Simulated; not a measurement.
# Y2As2O8, a composed functional: a self-consistent calculation at fixed positions

Program: an electronic-structure code (development build), plane waves with its own PAW datasets. The cell is strained, with displaced atoms. It was generated, and needn't be a real material.

## Input

Lengths are in Å, energies in eV and positions fractional. Keys for the starting density, mixing and convergence are left out.

```yaml
crystal:
  lattice:
    - [-3.441745, 3.504896, 3.222508]
    - [3.430727, -3.488651, 3.192544]
    - [3.460085, 3.50699, -3.204654]
  atoms:
    - { symbol: "Y", position: [0.984855, 0.990371, 0.995103] }
    - { symbol: "Y", position: [0.727591, 0.229189, 0.4754] }
    - { symbol: As, position: [0.51163, 0.513081, 0.015249] }
    - { symbol: As, position: [0.27364, 0.777213, 0.522251] }
    - { symbol: O, position: [0.480385, 0.296633, 0.16234] }
    - { symbol: O, position: [0.059938, 0.384732, 0.331785] }
    - { symbol: O, position: [0.128189, 0.308063, 0.823656] }
    - { symbol: O, position: [0.050094, 0.711956, 0.663692] }
    - { symbol: O, position: [0.284416, 0.957358, 0.333879] }
    - { symbol: O, position: [0.700275, 0.505371, 0.818122] }
    - { symbol: O, position: [0.627051, 0.941802, 0.665104] }
    - { symbol: O, position: [0.6998, 0.8713, 0.171116] }
kpoints:
  mp_grid: { grid: [4, 4, 4], shift: [0.5, 0.5, 0.5] }
magnetization:
  spin_polarized: false
scf:
  occupations: { method: fermi_dirac, width: 0.0242 }
  lower_state_search: "off"
hamiltonian:
  pseudopotentials: { kind: paw }
  xc:
    exchange: { pbe: { weight: 1.0, kappa: 0.497, mu: 0.2395 } }
    correlation: lyp
basis:
  ecutwfc: 420
```

## Result

- Free energy: -21965.9577 eV per cell, -1830.4965 eV per atom (its zero depends on the PAW datasets)
- Energy extrapolated to zero smearing: -21965.9577 eV per cell
- Valence electrons: 100
- k-points at the start of the run: 32
- Spin: not polarised

Electrons near each atom are the smooth valence density's integral over a sphere (radii in Å: Y 1.40, As 1.40, O 0.95). The spheres may overlap, only waves up to 11 Å⁻¹ are summed, and the values aren't ionic charges.

| Atom | Electrons |
|---|---|
| Y 1 | 9.02 |
| Y 2 | 9.17 |
| As 3 | 15.94 |
| As 4 | 16.06 |
| O 5 | 5.79 |
| O 6 | 5.72 |
| O 7 | 5.69 |
| O 8 | 5.77 |
| O 9 | 5.80 |
| O 10 | 5.73 |
| O 11 | 5.84 |
| O 12 | 5.87 |

Long-wave Fourier components of the smooth valence density, as the integral over the cell of the density times exp(-iG·r), in electrons:

| h k l | d, Å | Re | Im |
|---|---|---|---|
| 0 0 1 | 4.928 | -0.74 | -0.11 |
| 1 -1 0 | 4.902 | -1.10 | 0.06 |
| 1 0 0 | 4.745 | -6.91 | -2.17 |
| 0 1 -1 | 4.721 | -4.64 | -3.68 |
| 1 0 -1 | 4.704 | -4.20 | 4.02 |
| 0 1 0 | 4.687 | -1.71 | 4.53 |
| 1 -1 1 | 3.506 | 41.7 | -1.36 |
| 1 -1 -1 | 3.445 | 41.2 | 1.87 |
| 1 1 -1 | 3.208 | 0.87 | 1.03 |
| 1 0 1 | 2.817 | -8.75 | 15.0 |
| 2 -1 0 | 2.811 | -10.2 | 14.5 |
| 0 1 -2 | 2.811 | -14.0 | 11.8 |
| 1 -2 1 | 2.798 | -12.5 | -11.7 |
| 1 0 -2 | 2.791 | -11.6 | -14.1 |

This state isn't known to be the ground state.
